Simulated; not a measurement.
# GdGa, r2SCAN: a self-consistent calculation at fixed positions

Program: an electronic-structure code (development build), plane waves with its own PAW datasets. The cell is a known structure type with other elements put in, at an estimated volume. It was generated, and needn't be a real material.

## Input

Lengths are in Å, energies in eV and positions fractional. Keys for the starting density, mixing and convergence are left out.

```yaml
crystal:
  lattice:
    - [3.665829, 0.0, 0.0]
    - [0.0, 3.665829, 0.0]
    - [0.0, 0.0, 3.665829]
  atoms:
    - { symbol: Gd, position: [0.0, 0.0, 0.0] }
    - { symbol: Ga, position: [0.5, 0.5, 0.5] }
kpoints:
  mp_grid: { grid: [5, 5, 5], shift: [0.0, 0.0, 0.0] }
magnetization:
  spin_polarized: false
scf:
  occupations: { method: tetrahedron }
hamiltonian:
  pseudopotentials: { kind: paw }
  xc: r2scan
basis:
  ecutwfc: 500
```

## Result

- Free energy: -13129.7684 eV per cell, -6564.8842 eV per atom (its zero depends on the PAW datasets)
- Valence electrons: 31
- k-points at the start of the run: 63 (the crystal's symmetry wasn't imposed)
- Spin: not polarised

Electrons near each atom are the smooth valence density's integral over a sphere (radii in Å: Gd 1.40, Ga 1.40). The spheres may overlap, only waves up to 11 Å⁻¹ are summed, and the values aren't ionic charges.

| Atom | Electrons |
|---|---|
| Gd 1 | 15.80 |
| Ga 2 | 12.01 |

Long-wave Fourier components of the smooth valence density, as the integral over the cell of the density times exp(-iG·r), in electrons:

| h k l | d, Å | Re | Im |
|---|---|---|---|
| 0 0 1 | 3.666 | 2.11 | 0.00 |
| 0 1 0 | 3.666 | 2.11 | 0.00 |
| 1 0 0 | 3.666 | 2.11 | 0.00 |
| 0 1 1 | 2.592 | 17.5 | 0.00 |
| 0 1 -1 | 2.592 | 17.5 | 0.00 |
| 1 0 1 | 2.592 | 17.5 | 0.00 |
| 1 0 -1 | 2.592 | 17.5 | 0.00 |
| 1 1 0 | 2.592 | 17.5 | 0.00 |
| 1 -1 0 | 2.592 | 17.5 | 0.00 |
| 1 1 1 | 2.116 | 0.16 | 0.00 |
| 1 1 -1 | 2.116 | 0.16 | 0.00 |
| 1 -1 1 | 2.116 | 0.16 | 0.00 |
| 1 -1 -1 | 2.116 | 0.16 | 0.00 |
| 0 0 2 | 1.833 | 12.2 | 0.00 |

This state isn't known to be the ground state. Spin polarisation was switched off, and a magnetic state may lie much lower.
